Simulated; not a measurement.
# Ga3Ni5B, a composed functional: a self-consistent calculation at fixed positions

Program: an electronic-structure code (development build), plane waves with its own PAW datasets. The cell is a crystal's, with a point defect. It was generated, and needn't be a real material.

## Input

Lengths are in Å, energies in eV and positions fractional. Keys for the starting density, mixing and convergence are left out.

```yaml
crystal:
  lattice:
    - [3.852657, 3.455869, 0.02405]
    - [3.873088, -3.478763, 0.021743]
    - [-0.022927, -0.001294, -3.87172]
  atoms:
    - { symbol: Ga, position: [0.272321, 0.265161, 0.506476] }
    - { symbol: Ga, position: [0.754427, 0.750451, 0.494084] }
    - { symbol: Ga, position: [0.000388, 0.015991, 0.996737] }
    - { symbol: Ni, position: [0.241519, 0.750921, 0.499814] }
    - { symbol: Ni, position: [0.771719, 0.220631, 0.491526] }
    - { symbol: Ni, position: [0.50571, 0.4903, 0.002912] }
    - { symbol: Ni, position: [0.503234, 0.006336, 0.995688] }
    - { symbol: Ni, position: [0.007034, 0.513445, 0.025742] }
    - { symbol: B, position: [0.50314, 0.024161, 0.466203] }
kpoints:
  mp_grid: { grid: [2, 2, 3], shift: [0, 0, 0] }
magnetization:
  spin_polarized: false
scf:
  occupations: { method: fermi_dirac, width: 0.1157 }
hamiltonian:
  pseudopotentials: { kind: paw }
  xc: { preset: r2scan0, exx: 0.31 }
basis:
  ecutwfc: 500
```

## Result

The hybrid ran on the mesh above. Its free energy and density were then corrected to a 4×4×5 mesh, by adding the change that an r2SCAN run showed between the two meshes.

- Free energy: -40728.3624 eV per cell, -4525.3736 eV per atom (its zero depends on the PAW datasets)
- Valence electrons: 132
- k-points at the start of the run: 8
- Spin: not polarised

Electrons near each atom are the smooth valence density's integral over a sphere (radii in Å: Ga 1.40, Ni 1.38, B 1.15). The spheres may overlap, only waves up to 11 Å⁻¹ are summed, and the values aren't ionic charges.

| Atom | Electrons |
|---|---|
| Ga 1 | 12.88 |
| Ga 2 | 12.62 |
| Ga 3 | 12.25 |
| Ni 4 | 17.98 |
| Ni 5 | 18.24 |
| Ni 6 | 17.69 |
| Ni 7 | 18.41 |
| Ni 8 | 17.83 |
| B 9 | 4.17 |

Long-wave Fourier components of the smooth valence density, as its integral over the cell times exp(-iG·r), in electrons:

| h k l | d, Å | Re | Im |
|---|---|---|---|
| 0 1 0 | 5.176 | -0.73 | -1.41 |
| 1 0 0 | 5.145 | -5.55 | 0.18 |
| 0 0 1 | 3.872 | 2.87 | -3.33 |
| 1 1 0 | 3.863 | 3.39 | 6.70 |
| 1 -1 0 | 3.467 | -15.7 | 1.49 |
| 0 1 -1 | 3.111 | -8.03 | -3.81 |
| 1 0 -1 | 3.106 | -6.32 | 2.19 |
| 0 1 1 | 3.089 | -7.67 | 1.31 |
| 1 0 1 | 3.081 | -3.62 | -1.84 |
| 1 1 -1 | 2.751 | -12.4 | -3.15 |
| 1 1 1 | 2.718 | -11.8 | -0.65 |
| 0 2 0 | 2.588 | 6.00 | -6.50 |
| 1 -1 -1 | 2.584 | 4.75 | -6.25 |
| 1 -1 1 | 2.582 | 4.88 | -1.08 |

This state isn't known to be the ground state.
